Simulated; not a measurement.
# HgSnCu2S4, r2SCAN with spin-orbit coupling: a self-consistent calculation at fixed positions

Program: an electronic-structure code (development build), plane waves with its own PAW datasets. The cell is strained, with displaced atoms. It was generated, and needn't be a real material.

## Input

Lengths are in Å, energies in eV and positions fractional. Keys for the starting density, mixing and convergence are left out.

```yaml
crystal:
  lattice:
    - [0.119993, 5.66566, 0.026627]
    - [5.599615, 0.119993, 0.0201]
    - [2.840243, 2.866914, -5.459319]
  atoms:
    - { symbol: Hg, position: [0.993802, 0.024977, 0.992943] }
    - { symbol: Sn, position: [0.50307, 0.513026, 0.987499] }
    - { symbol: Cu, position: [0.253502, 0.735053, 0.508859], spin: 1, spin_axis: [0.41836, 0.42229, -0.80414] }
    - { symbol: Cu, position: [0.73149, 0.282381, 0.477663], spin: 1, spin_axis: [0.41836, 0.42229, -0.80414] }
    - { symbol: S, position: [0.57034, 0.597102, 0.305858] }
    - { symbol: S, position: [0.427585, 0.865752, 0.731063] }
    - { symbol: S, position: [0.12064, 0.100533, 0.286633] }
    - { symbol: S, position: [0.87862, 0.360798, 0.721186] }
kpoints:
  mp_grid: { grid: [4, 4, 4], shift: [0.0, 0.5, 0.5] }
magnetization:
  noncollinear: true
  spin_orbit: true
scf:
  occupations: { method: fermi_dirac }
hamiltonian:
  pseudopotentials: { kind: paw_fr }
  xc: r2scan
basis:
  ecutwfc: 500
```

## Result

- Free energy: -36714.4609 eV per cell, -4589.3076 eV per atom (its zero depends on the PAW datasets)
- Energy extrapolated to zero smearing: -36714.4585 eV per cell
- Valence electrons: 96
- k-points at the start of the run: 64
- Spin: spinor wavefunctions, with every site's spin moment under 0.01 μB

Electrons near each atom are the smooth valence density's integral over a sphere (radii in Å: Hg 1.40, Sn 1.40, Cu 1.40, S 1.32). The spheres may overlap, only waves up to 11 Å⁻¹ are summed, and the values aren't ionic charges.

| Atom | Electrons |
|---|---|
| Hg 1 | 18.62 |
| Sn 2 | 12.35 |
| Cu 3 | 18.77 |
| Cu 4 | 18.80 |
| S 5 | 5.59 |
| S 6 | 5.53 |
| S 7 | 5.33 |
| S 8 | 5.45 |

Long-wave Fourier components of the smooth valence density, as its integral over the cell times exp(-iG·r), in electrons:

| h k l | d, Å | Re | Im |
|---|---|---|---|
| 0 0 1 | 5.482 | -10.2 | 0.42 |
| 1 0 0 | 5.050 | 1.57 | 0.70 |
| 1 0 1 | 5.012 | 9.44 | 0.77 |
| 0 1 0 | 4.998 | 0.41 | -1.57 |
| 0 1 1 | 4.970 | 7.69 | -1.84 |
| 1 1 1 | 4.067 | -7.54 | -2.58 |
| 1 -1 0 | 3.898 | -6.74 | 2.29 |
| 1 1 0 | 3.285 | 53.5 | -14.2 |
| 1 1 2 | 3.249 | 51.9 | 13.9 |
| 1 -1 -1 | 3.179 | 51.5 | 14.2 |
| 1 -1 1 | 3.174 | 47.0 | -2.77 |
| 1 0 -1 | 3.084 | 5.44 | 0.69 |
| 0 1 -1 | 3.070 | 12.0 | -2.03 |
| 1 0 2 | 3.058 | -2.02 | -1.19 |

This state isn't known to be the ground state.
